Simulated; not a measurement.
# O8Bi4Li4, PBEsol: a self-consistent calculation at fixed positions

Program: an electronic-structure code (development build), plane waves with its own PAW datasets. The cell is strained, with displaced atoms. It was generated, and needn't be a real material.

## Input

Lengths are in Å, energies in eV and positions fractional. Keys for the starting density, mixing and convergence are left out.

```yaml
crystal:
  lattice:
    - [-0.009919, 0.003664, 4.818153]
    - [-0.009208, -5.019009, -0.003819]
    - [8.754521, 2.523624, -2.425078]
  atoms:
    - { symbol: O, position: [0.08253, 0.355179, 0.185838] }
    - { symbol: O, position: [0.898759, 0.6157, 0.814368] }
    - { symbol: O, position: [0.560934, 0.862508, 0.155937] }
    - { symbol: O, position: [0.388059, 0.113455, 0.820463] }
    - { symbol: O, position: [0.203654, 0.989903, 0.402791] }
    - { symbol: O, position: [0.808837, 0.036803, 0.59556] }
    - { symbol: O, position: [0.738953, 0.437287, 0.427441] }
    - { symbol: O, position: [0.282775, 0.543001, 0.581384] }
    - { symbol: Bi, position: [0.055251, 0.848948, 0.159854] }
    - { symbol: Bi, position: [0.900957, 0.150718, 0.840788] }
    - { symbol: Bi, position: [0.557122, 0.287439, 0.164313] }
    - { symbol: Bi, position: [0.388443, 0.631855, 0.812977] }
    - { symbol: Li, position: [0.523226, 0.247274, 0.522001] }
    - { symbol: Li, position: [0.966244, 0.73212, 0.520126] }
    - { symbol: Li, position: [0.570105, 0.763439, 0.527643] }
    - { symbol: Li, position: [0.01897, 0.231217, 0.494693] }
kpoints:
  mp_grid: { grid: [4, 4, 2], shift: [0.5, 0.5, 0.0] }
magnetization:
  spin_polarized: false
scf:
  occupations: { method: fermi_dirac }
  lower_state_search: "off"
hamiltonian:
  pseudopotentials: { kind: paw }
  xc: pbesol
basis:
  ecutwfc: 420
```

## Result

- Free energy: -54267.2474 eV per cell, -3391.7030 eV per atom (its zero depends on the PAW datasets)
- Energy extrapolated to zero smearing: -54267.2459 eV per cell
- Valence electrons: 120
- k-points at the start of the run: 16
- Spin: not polarised

Electrons near each atom are the smooth valence density's integral over a sphere (radii in Å: O 0.95, Bi 1.40, Li 1.40). The spheres may overlap, only waves up to 11 Å⁻¹ are summed, and the values aren't ionic charges.

| Atom | Electrons |
|---|---|
| O 1 | 5.51 |
| O 2 | 5.54 |
| O 3 | 5.59 |
| O 4 | 5.53 |
| O 5 | 5.63 |
| O 6 | 5.72 |
| O 7 | 5.65 |
| O 8 | 5.69 |
| Bi 9 | 12.72 |
| Bi 10 | 12.71 |
| Bi 11 | 12.76 |
| Bi 12 | 12.83 |
| Li 13 | 4.18 |
| Li 14 | 4.76 |
| Li 15 | 4.31 |
| Li 16 | 4.97 |

Long-wave Fourier components of the smooth valence density, as the integral over the cell of the density times exp(-iG·r), in electrons:

| h k l | d, Å | Re | Im |
|---|---|---|---|
| 0 0 1 | 8.745 | 6.05 | 2.55 |
| 0 1 -1 | 4.829 | 7.10 | 4.61 |
| 0 1 0 | 4.820 | 3.75 | -4.30 |
| 1 0 -1 | 4.650 | -0.58 | -0.50 |
| 1 0 0 | 4.640 | 2.71 | 0.02 |
| 0 0 2 | 4.372 | -15.0 | -4.51 |
| 0 1 -2 | 3.811 | -3.52 | 2.14 |
| 0 1 1 | 3.797 | 0.04 | -4.59 |
| 1 0 -2 | 3.721 | 0.49 | 0.94 |
| 1 0 1 | 3.707 | -1.54 | -1.68 |
| 1 -1 0 | 3.478 | -1.29 | 0.44 |
| 1 1 -1 | 3.473 | -0.60 | -0.98 |
| 1 1 -2 | 3.234 | -26.3 | -4.07 |
| 1 -1 -1 | 3.233 | 20.1 | -0.34 |

This state isn't known to be the ground state.
